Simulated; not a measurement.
# Mg2W2F8, PBE with spin-orbit coupling: a self-consistent calculation at fixed positions

Program: an electronic-structure code (development build), plane waves with its own PAW datasets. The cell is a known structure type with other elements put in, at an estimated volume. It was generated, and needn't be a real material.

## Input

Lengths are in Å, energies in eV and positions fractional. Keys for the starting density, mixing and convergence are left out.

```yaml
crystal:
  lattice:
    - [5.019567, 0.0, 0.0]
    - [0.0, 6.076296, 0.0]
    - [-0.085669, 0.0, 5.277709]
  atoms:
    - { symbol: Mg, position: [0.5, 0.675, 0.25] }
    - { symbol: Mg, position: [0.5, 0.325, 0.75] }
    - { symbol: W, position: [0.0, 0.1818, 0.25] }
    - { symbol: W, position: [0.0, 0.8182, 0.75] }
    - { symbol: F, position: [0.22, 0.106, 0.935] }
    - { symbol: F, position: [0.78, 0.106, 0.565] }
    - { symbol: F, position: [0.78, 0.894, 0.065] }
    - { symbol: F, position: [0.22, 0.894, 0.435] }
    - { symbol: F, position: [0.255, 0.377, 0.401] }
    - { symbol: F, position: [0.745, 0.377, 0.099] }
    - { symbol: F, position: [0.745, 0.623, 0.599] }
    - { symbol: F, position: [0.255, 0.623, 0.901] }
kpoints:
  mp_grid: { grid: [4, 3, 4], shift: [0.5, 0.5, 0.0] }
magnetization:
  noncollinear: true
  spin_orbit: true
scf:
  occupations: { method: fermi_dirac }
hamiltonian:
  pseudopotentials: { kind: paw_fr }
  xc: pbe
basis:
  ecutwfc: 420
```

## Result

- Free energy: -31130.8185 eV per cell, -2594.2349 eV per atom (its zero depends on the PAW datasets)
- Energy extrapolated to zero smearing: -31130.6296 eV per cell
- Valence electrons: 104
- k-points at the start of the run: 16
- Spin: spinor wavefunctions, with every site's spin moment under 0.01 μB

Electrons near each atom are the smooth valence density's integral over a sphere (radii in Å: Mg 1.40, W 1.40, F 0.96). The spheres may overlap, only waves up to 11 Å⁻¹ are summed, and the values aren't ionic charges.

| Atom | Electrons |
|---|---|
| Mg 1 | 8.87 |
| Mg 2 | 8.87 |
| W 3 | 12.87 |
| W 4 | 12.87 |
| F 5 | 6.74 |
| F 6 | 6.74 |
| F 7 | 6.74 |
| F 8 | 6.74 |
| F 9 | 6.78 |
| F 10 | 6.78 |
| F 11 | 6.78 |
| F 12 | 6.78 |

Long-wave Fourier components of the smooth valence density, as its integral over the cell times exp(-iG·r), in electrons:

| h k l | d, Å | Re | Im |
|---|---|---|---|
| 0 1 0 | 6.076 | 3.55 | 0.00 |
| 1 0 0 | 5.019 | 8.85 | 0.00 |
| 0 1 1 | 3.985 | -7.16 | 0.00 |
| 0 1 -1 | 3.985 | 7.16 | 0.00 |
| 1 1 0 | 3.870 | 18.8 | 0.00 |
| 1 -1 0 | 3.870 | 18.8 | 0.00 |
| 1 1 -1 | 3.139 | 25.7 | 0.00 |
| 1 -1 -1 | 3.139 | -25.7 | 0.00 |
| 1 1 1 | 3.102 | -25.0 | 0.00 |
| 1 -1 1 | 3.102 | 25.0 | 0.00 |
| 0 2 0 | 3.038 | -12.4 | 0.00 |
| 0 0 2 | 2.639 | -5.69 | 0.00 |
| 0 2 1 | 2.633 | -0.73 | 0.00 |
| 0 2 -1 | 2.633 | 0.73 | 0.00 |

A later search on this cell and these settings reached a state 95 meV per atom lower, so the state above isn't the ground state.
